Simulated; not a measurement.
# Cs2Br6Lu, PBE: a self-consistent calculation at fixed positions

Program: an electronic-structure code (development build), plane waves with its own PAW datasets. The cell is a known structure type with other elements put in, then strained and with its atoms displaced. It was generated, and needn't be a real material.

## Input

Lengths are in Å, energies in eV and positions fractional. Keys for the starting density, mixing and convergence are left out.

```yaml
crystal:
  lattice:
    - [0.165523, 5.685533, 5.892505]
    - [5.405753, 0.27414, 5.783887]
    - [5.483916, 5.655079, 0.195978]
  atoms:
    - { symbol: Cs, position: [0.245404, 0.268461, 0.247416] }
    - { symbol: Cs, position: [0.744168, 0.759127, 0.758117] }
    - { symbol: Br, position: [0.742131, 0.249134, 0.257088] }
    - { symbol: Br, position: [0.241021, 0.756259, 0.252435] }
    - { symbol: Br, position: [0.25548, 0.754615, 0.751461] }
    - { symbol: Br, position: [0.746192, 0.241659, 0.761214] }
    - { symbol: Br, position: [0.257372, 0.237505, 0.753363] }
    - { symbol: Br, position: [0.750119, 0.741522, 0.256612] }
    - { symbol: Lu, position: [0.016122, 0.988119, 0.99814] }
kpoints:
  mp_grid: { grid: [3, 3, 3], shift: [0.0, 0.0, 0.0] }
magnetization:
  spin_polarized: false
scf:
  occupations: { method: fermi_dirac, width: 0.0122 }
  lower_state_search: "off"
hamiltonian:
  pseudopotentials: { kind: paw }
  xc: pbe
basis:
  ecutwfc: 420
```

## Result

- Free energy: -42787.2582 eV per cell, -4754.1398 eV per atom (its zero depends on the PAW datasets)
- Energy extrapolated to zero smearing: -42787.2545 eV per cell
- Valence electrons: 85
- k-points at the start of the run: 14
- Spin: not polarised

Electrons near each atom are the smooth valence density's integral over a sphere (radii in Å: Cs 1.40, Br 1.40, Lu 1.40). The spheres may overlap, only waves up to 11 Å⁻¹ are summed, and the values aren't ionic charges.

| Atom | Electrons |
|---|---|
| Cs 1 | 6.68 |
| Cs 2 | 6.68 |
| Br 3 | 6.02 |
| Br 4 | 6.07 |
| Br 5 | 6.10 |
| Br 6 | 6.02 |
| Br 7 | 6.05 |
| Br 8 | 6.01 |
| Lu 9 | 22.84 |

Long-wave Fourier components of the smooth valence density, as its integral over the cell times exp(-iG·r), in electrons:

| h k l | d, Å | Re | Im |
|---|---|---|---|
| 1 1 1 | 6.638 | 23.0 | -0.35 |
| 1 0 0 | 6.371 | 21.6 | -2.26 |
| 0 0 1 | 6.345 | 22.8 | 0.26 |
| 0 1 0 | 6.217 | 22.7 | 1.70 |
| 1 1 0 | 5.733 | 20.3 | 0.10 |
| 1 0 1 | 5.523 | 20.2 | -2.93 |
| 0 1 1 | 5.358 | 20.1 | 3.54 |
| 2 1 1 | 4.088 | 20.3 | -3.17 |
| 1 2 1 | 3.942 | 20.1 | -0.47 |
| 1 1 2 | 3.933 | 20.2 | -0.22 |
| 1 0 -1 | 3.888 | 19.9 | -1.42 |
| 0 1 -1 | 3.876 | 20.0 | -0.49 |
| 1 -1 0 | 3.764 | 19.3 | -3.50 |
| 2 2 1 | 3.505 | 18.9 | -0.76 |

This state isn't known to be the ground state.
